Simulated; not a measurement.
# LiSrP, a composed functional: a self-consistent calculation at fixed positions

Program: an electronic-structure code (development build), plane waves with its own PAW datasets. The cell is a known structure type with other elements put in, at an estimated volume. It was generated, and needn't be a real material.

## Input

Lengths are in Å, energies in eV and positions fractional. Keys for the starting density, mixing and convergence are left out.

```yaml
crystal:
  lattice:
    - [0.0, 3.203881, 3.203881]
    - [3.203881, 0.0, 3.203881]
    - [3.203881, 3.203881, 0.0]
  atoms:
    - { symbol: Li, position: [0.75, 0.75, 0.75] }
    - { symbol: Sr, position: [0.25, 0.25, 0.25] }
    - { symbol: P, position: [0.0, 0.0, 0.0] }
kpoints:
  mp_grid: { grid: [3, 3, 3], shift: [0, 0, 0] }
magnetization:
  spin_polarized: false
scf:
  occupations: { method: fermi_dirac, width: 0.0691 }
hamiltonian:
  pseudopotentials: { kind: paw }
  xc: { exchange: pbe, correlation: pbe, exx: { coeff: 0.409 } }
basis:
  ecutwfc: 420
```

## Result

The hybrid ran on the mesh above. Its free energy and density were then corrected to a 5×5×5 mesh, by adding the change that a PBE run showed between the two meshes.

- Free energy: -4512.3564 eV per cell, -1504.1188 eV per atom (its zero depends on the PAW datasets)
- Valence electrons: 18
- k-points at the start of the run: 4
- Spin: not polarised

Electrons near each atom are the smooth valence density's integral over a sphere (radii in Å: Li 1.40, Sr 1.40, P 1.39). The spheres may overlap, only waves up to 11 Å⁻¹ are summed, and the values aren't ionic charges.

| Atom | Electrons |
|---|---|
| Li 1 | 2.68 |
| Sr 2 | 8.21 |
| P 3 | 4.66 |

Long-wave Fourier components of the smooth valence density, as the integral over the cell of the density times exp(-iG·r), in electrons:

| h k l | d, Å | Re | Im |
|---|---|---|---|
| 0 0 1 | 3.700 | 2.82 | -3.69 |
| 0 1 0 | 3.700 | 2.82 | -3.69 |
| 1 0 0 | 3.700 | 2.82 | -3.69 |
| 1 1 1 | 3.700 | 2.82 | 3.69 |
| 0 1 1 | 3.204 | -4.79 | 0.00 |
| 1 0 1 | 3.204 | -4.79 | 0.00 |
| 1 1 0 | 3.204 | -4.79 | 0.00 |
| 0 1 -1 | 2.265 | 5.27 | 0.00 |
| 1 0 -1 | 2.265 | 5.27 | 0.00 |
| 1 1 2 | 2.265 | 5.27 | 0.00 |
| 1 2 1 | 2.265 | 5.27 | 0.00 |
| 1 -1 0 | 2.265 | 5.27 | 0.00 |
| 2 1 1 | 2.265 | 5.27 | 0.00 |
| 0 1 2 | 1.932 | 0.11 | 0.69 |

This state isn't known to be the ground state.
